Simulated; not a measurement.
# Pt20Ge20, a composed functional: a self-consistent calculation at fixed positions

Program: an electronic-structure code (development build), plane waves with its own PAW datasets. The cell is a slab in vacuum. It was generated, and needn't be a real material.

## Input

Lengths are in Å, energies in eV and positions fractional. Keys for the starting density, mixing and convergence are left out.

```yaml
crystal:
  lattice:
    - [5.856457, 0.0, 0.0]
    - [-0.065764, -6.15652, 0.0]
    - [0.0, 0.0, 34.05599593]
  atoms:
    - { symbol: Pt, position: [0.999248, 0.187317, 0.2503925] }
    - { symbol: Pt, position: [0.018867, 0.192658, 0.36347005] }
    - { symbol: Pt, position: [0.052824, 0.213529, 0.47916616] }
    - { symbol: Pt, position: [0.036414, 0.200617, 0.58634212] }
    - { symbol: Pt, position: [0.031163, 0.193495, 0.69521875] }
    - { symbol: Pt, position: [0.001178, 0.80711, 0.31583842] }
    - { symbol: Pt, position: [0.001975, 0.788732, 0.42305596] }
    - { symbol: Pt, position: [0.008049, 0.79294, 0.52926125] }
    - { symbol: Pt, position: [0.983512, 0.779892, 0.63451665] }
    - { symbol: Pt, position: [0.049686, 0.772935, 0.75041106] }
    - { symbol: Pt, position: [0.464216, 0.688495, 0.30536813] }
    - { symbol: Pt, position: [0.505565, 0.69185, 0.42136408] }
    - { symbol: Pt, position: [0.497784, 0.699646, 0.53407702] }
    - { symbol: Pt, position: [0.466969, 0.717733, 0.6465325] }
    - { symbol: Pt, position: [0.475074, 0.697623, 0.74533543] }
    - { symbol: Pt, position: [0.515521, 0.306429, 0.24958894] }
    - { symbol: Pt, position: [0.489633, 0.276979, 0.36862883] }
    - { symbol: Pt, position: [0.541321, 0.308371, 0.47828504] }
    - { symbol: Pt, position: [0.544543, 0.321814, 0.58825548] }
    - { symbol: Pt, position: [0.53167, 0.298512, 0.70179677] }
    - { symbol: Ge, position: [0.17455, 0.592327, 0.25373868] }
    - { symbol: Ge, position: [0.219384, 0.549736, 0.35882218] }
    - { symbol: Ge, position: [0.187539, 0.59095, 0.47558891] }
    - { symbol: Ge, position: [0.220793, 0.570869, 0.58757105] }
    - { symbol: Ge, position: [0.217697, 0.61111, 0.69015831] }
    - { symbol: Ge, position: [0.822889, 0.367156, 0.31198532] }
    - { symbol: Ge, position: [0.824844, 0.416149, 0.42191178] }
    - { symbol: Ge, position: [0.782235, 0.402877, 0.53270977] }
    - { symbol: Ge, position: [0.80287, 0.445762, 0.64046141] }
    - { symbol: Ge, position: [0.802731, 0.398982, 0.74654037] }
    - { symbol: Ge, position: [0.331048, 0.104945, 0.31720088] }
    - { symbol: Ge, position: [0.300891, 0.084714, 0.42009437] }
    - { symbol: Ge, position: [0.298588, 0.074683, 0.53339179] }
    - { symbol: Ge, position: [0.302421, 0.039317, 0.64063891] }
    - { symbol: Ge, position: [0.302781, 0.087025, 0.74920372] }
    - { symbol: Ge, position: [0.717571, 0.871428, 0.25706327] }
    - { symbol: Ge, position: [0.691348, 0.963627, 0.35978646] }
    - { symbol: Ge, position: [0.703821, 0.879813, 0.47384746] }
    - { symbol: Ge, position: [0.709159, 0.885397, 0.57782596] }
    - { symbol: Ge, position: [0.704522, 0.901213, 0.6885352] }
kpoints:
  mp_grid: { grid: [3, 3, 1], shift: [0.5, 0.0, 0.0] }
magnetization:
  spin_polarized: false
scf:
  occupations: { method: methfessel_paxton, width: 0.0257 }
  lower_state_search: "off"
hamiltonian:
  pseudopotentials: { kind: paw }
  xc: { exchange: pbe, correlation: pbe }
efield:
  axis: 3
  dipole_correction: true
basis:
  ecutwfc: 420
```

## Result

- Free energy: -336363.3114 eV per cell, -8409.0828 eV per atom (its zero depends on the PAW datasets)
- Energy extrapolated to zero smearing: -336363.3118 eV per cell
- Valence electrons: 640
- k-points at the start of the run: 5
- Spin: not polarised

Electrons near each atom are the smooth valence density's integral over a sphere (radii in Å: Pt 1.40, Ge 1.40). The spheres may overlap, only waves up to 11 Å⁻¹ are summed, and the values aren't ionic charges.

| Atom | Electrons |
|---|---|
| Pt 1 | 16.84 |
| Pt 2 | 17.37 |
| Pt 3 | 17.11 |
| Pt 4 | 17.08 |
| Pt 5 | 17.06 |
| Pt 6 | 17.08 |
| Pt 7 | 17.10 |
| Pt 8 | 17.18 |
| Pt 9 | 17.38 |
| Pt 10 | 17.00 |
| Pt 11 | 17.10 |
| Pt 12 | 17.02 |
| Pt 13 | 17.31 |
| Pt 14 | 17.64 |
| Pt 15 | 17.06 |
| Pt 16 | 16.73 |
| Pt 17 | 17.48 |
| Pt 18 | 17.03 |
| Pt 19 | 17.13 |
| Pt 20 | 17.15 |
| Ge 21 | 12.77 |
| Ge 22 | 13.30 |
| Ge 23 | 13.24 |
| Ge 24 | 13.26 |
| Ge 25 | 13.52 |
| Ge 26 | 12.98 |
| Ge 27 | 13.06 |
| Ge 28 | 13.29 |
| Ge 29 | 13.23 |
| Ge 30 | 13.03 |
| Ge 31 | 13.27 |
| Ge 32 | 13.16 |
| Ge 33 | 13.19 |
| Ge 34 | 13.36 |
| Ge 35 | 13.02 |
| Ge 36 | 12.81 |
| Ge 37 | 13.33 |
| Ge 38 | 13.04 |
| Ge 39 | 13.25 |
| Ge 40 | 13.18 |

Long-wave Fourier components of the smooth valence density, as its integral over the cell times exp(-iG·r), in electrons:

| h k l | d, Å | Re | Im |
|---|---|---|---|
| 0 0 1 | 34.056 | -366 | 7.99 |
| 0 0 2 | 17.028 | -56.9 | -4.95 |
| 0 0 3 | 11.352 | 111 | -1.43 |
| 0 0 4 | 8.514 | 53.9 | -1.80 |
| 0 0 5 | 6.811 | -55.2 | 9.80 |
| 0 1 0 | 6.157 | -6.91 | 5.58 |
| 0 1 1 | 6.058 | -24.3 | -9.46 |
| 0 1 -1 | 6.058 | 32.3 | -0.55 |
| 1 0 0 | 5.856 | 0.32 | -14.2 |
| 0 1 2 | 5.790 | 9.35 | 8.95 |
| 0 1 -2 | 5.790 | -13.3 | -3.42 |
| 1 0 1 | 5.771 | 5.48 | -0.36 |
| 1 0 -1 | 5.771 | -6.85 | 10.3 |
| 0 0 6 | 5.676 | -44.7 | -6.90 |

This state isn't known to be the ground state.
